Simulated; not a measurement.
# Mg2Na2Te2, r2SCAN: a self-consistent calculation at fixed positions

Program: an electronic-structure code (development build), plane waves with its own PAW datasets. The cell is a known structure type with other elements put in, then strained and with its atoms displaced. It was generated, and needn't be a real material.

## Input

Lengths are in Å, energies in eV and positions fractional. Keys for the starting density, mixing and convergence are left out.

```yaml
crystal:
  lattice:
    - [4.688885, -0.093813, 0.00407]
    - [-0.093813, 4.779332, -0.104827]
    - [0.00657, -0.169212, 7.308508]
  atoms:
    - { symbol: Mg, position: [0.02314, 0.990299, 0.998871] }
    - { symbol: Mg, position: [0.485769, 0.503742, 0.013502] }
    - { symbol: Na, position: [0.488679, 0.982551, 0.66355] }
    - { symbol: Na, position: [0.991961, 0.498656, 0.356395] }
    - { symbol: Te, position: [0.510597, 0.999819, 0.214754] }
    - { symbol: Te, position: [0.966977, 0.493714, 0.808756] }
kpoints:
  mp_grid: { grid: [4, 4, 3], shift: [0.5, 0.5, 0.0] }
magnetization:
  spin_polarized: false
scf:
  occupations: { method: fermi_dirac }
  lower_state_search: "off"
hamiltonian:
  pseudopotentials: { kind: paw }
  xc: r2scan
basis:
  ecutwfc: 500
```

## Result

- Free energy: -20822.2805 eV per cell, -3470.3801 eV per atom (its zero depends on the PAW datasets)
- Energy extrapolated to zero smearing: -20822.2155 eV per cell
- Valence electrons: 70
- k-points at the start of the run: 24
- Spin: not polarised

Electrons near each atom are the smooth valence density's integral over a sphere (radii in Å: Mg 1.40, Na 1.40, Te 1.40). The spheres may overlap, only waves up to 11 Å⁻¹ are summed, and the values aren't ionic charges.

| Atom | Electrons |
|---|---|
| Mg 1 | 8.99 |
| Mg 2 | 8.99 |
| Na 3 | 8.24 |
| Na 4 | 8.22 |
| Te 5 | 14.23 |
| Te 6 | 14.26 |

Long-wave Fourier components of the smooth valence density, as its integral over the cell times exp(-iG·r), in electrons:

| h k l | d, Å | Re | Im |
|---|---|---|---|
| 0 0 1 | 7.303 | 17.3 | -0.73 |
| 0 1 0 | 4.773 | -0.03 | 1.01 |
| 1 0 0 | 4.686 | -0.32 | 1.33 |
| 0 1 -1 | 4.080 | -0.57 | 9.65 |
| 1 0 1 | 3.945 | -0.02 | 9.66 |
| 1 0 -1 | 3.943 | 1.55 | -11.3 |
| 0 1 1 | 3.915 | -1.11 | -9.06 |
| 0 0 2 | 3.651 | -7.84 | 2.16 |
| 1 -1 0 | 3.412 | -20.1 | -1.78 |
| 1 1 0 | 3.280 | -19.1 | -3.62 |
| 1 -1 1 | 3.131 | 18.0 | -1.60 |
| 1 -1 -1 | 3.053 | 14.3 | -0.55 |
| 1 1 -1 | 3.027 | 12.6 | 0.31 |
| 0 1 -2 | 2.965 | -3.93 | 21.6 |

This state isn't known to be the ground state.
